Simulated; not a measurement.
# Sr2O10RbTa3, PBE: a self-consistent calculation at fixed positions

Program: an electronic-structure code (development build), plane waves with its own PAW datasets. The cell is a known structure type with other elements put in, at an estimated volume. It was generated, and needn't be a real material.

## Input

Lengths are in Å, energies in eV and positions fractional. Keys for the starting density, mixing and convergence are left out.

```yaml
crystal:
  lattice:
    - [3.924384, 0.0, 0.0]
    - [0.0, 3.924384, 0.0]
    - [0.0, 0.0, 15.305636]
  atoms:
    - { symbol: Sr, position: [0.5, 0.5, 0.146] }
    - { symbol: Sr, position: [0.5, 0.5, 0.854] }
    - { symbol: O, position: [0.0, 0.0, 0.404] }
    - { symbol: O, position: [0.0, 0.0, 0.596] }
    - { symbol: O, position: [0.0, 0.5, 0.264] }
    - { symbol: O, position: [0.5, 0.0, 0.264] }
    - { symbol: O, position: [0.0, 0.5, 0.736] }
    - { symbol: O, position: [0.5, 0.0, 0.736] }
    - { symbol: O, position: [0.0, 0.5, 0.0] }
    - { symbol: O, position: [0.5, 0.0, 0.0] }
    - { symbol: O, position: [0.0, 0.0, 0.122] }
    - { symbol: O, position: [0.0, 0.0, 0.878] }
    - { symbol: Rb, position: [0.5, 0.5, 0.5] }
    - { symbol: Ta, position: [0.0, 0.0, 0.0] }
    - { symbol: Ta, position: [0.0, 0.0, 0.2835] }
    - { symbol: Ta, position: [0.0, 0.0, 0.7165] }
kpoints:
  mp_grid: { grid: [5, 5, 2], shift: [0.0, 0.0, 0.5] }
magnetization:
  spin_polarized: false
scf:
  occupations: { method: fermi_dirac }
  lower_state_search: "off"
hamiltonian:
  pseudopotentials: { kind: paw }
  xc: pbe
basis:
  ecutwfc: 420
```

## Result

- Free energy: -45848.0675 eV per cell, -2865.5042 eV per atom (its zero depends on the PAW datasets)
- Energy extrapolated to zero smearing: -45848.0675 eV per cell
- Valence electrons: 128
- k-points at the start of the run: 6
- Spin: not polarised

Electrons near each atom are the smooth valence density's integral over a sphere (radii in Å: Sr 1.40, O 0.95, Rb 1.40, Ta 1.40). The spheres may overlap, only waves up to 11 Å⁻¹ are summed, and the values aren't ionic charges.

| Atom | Electrons |
|---|---|
| Sr 1 | 8.04 |
| Sr 2 | 8.04 |
| O 3 | 5.66 |
| O 4 | 5.66 |
| O 5 | 5.81 |
| O 6 | 5.81 |
| O 7 | 5.81 |
| O 8 | 5.81 |
| O 9 | 5.83 |
| O 10 | 5.83 |
| O 11 | 5.79 |
| O 12 | 5.79 |
| Rb 13 | 7.44 |
| Ta 14 | 12.49 |
| Ta 15 | 11.96 |
| Ta 16 | 11.96 |

Long-wave Fourier components of the smooth valence density, as its integral over the cell times exp(-iG·r), in electrons:

| h k l | d, Å | Re | Im |
|---|---|---|---|
| 0 0 1 | 15.306 | 18.8 | 0.00 |
| 0 0 2 | 7.653 | -12.7 | 0.00 |
| 0 0 3 | 5.102 | 13.3 | 0.00 |
| 0 1 0 | 3.924 | 27.9 | 0.00 |
| 1 0 0 | 3.924 | 27.9 | 0.00 |
| 0 0 4 | 3.826 | 25.5 | 0.00 |
| 0 1 1 | 3.801 | 1.84 | 0.00 |
| 0 1 -1 | 3.801 | 1.84 | 0.00 |
| 1 0 1 | 3.801 | 1.84 | 0.00 |
| 1 0 -1 | 3.801 | 1.84 | 0.00 |
| 0 1 2 | 3.492 | -4.32 | 0.00 |
| 0 1 -2 | 3.492 | -4.32 | 0.00 |
| 1 0 2 | 3.492 | -4.32 | 0.00 |
| 1 0 -2 | 3.492 | -4.32 | 0.00 |

This state isn't known to be the ground state.
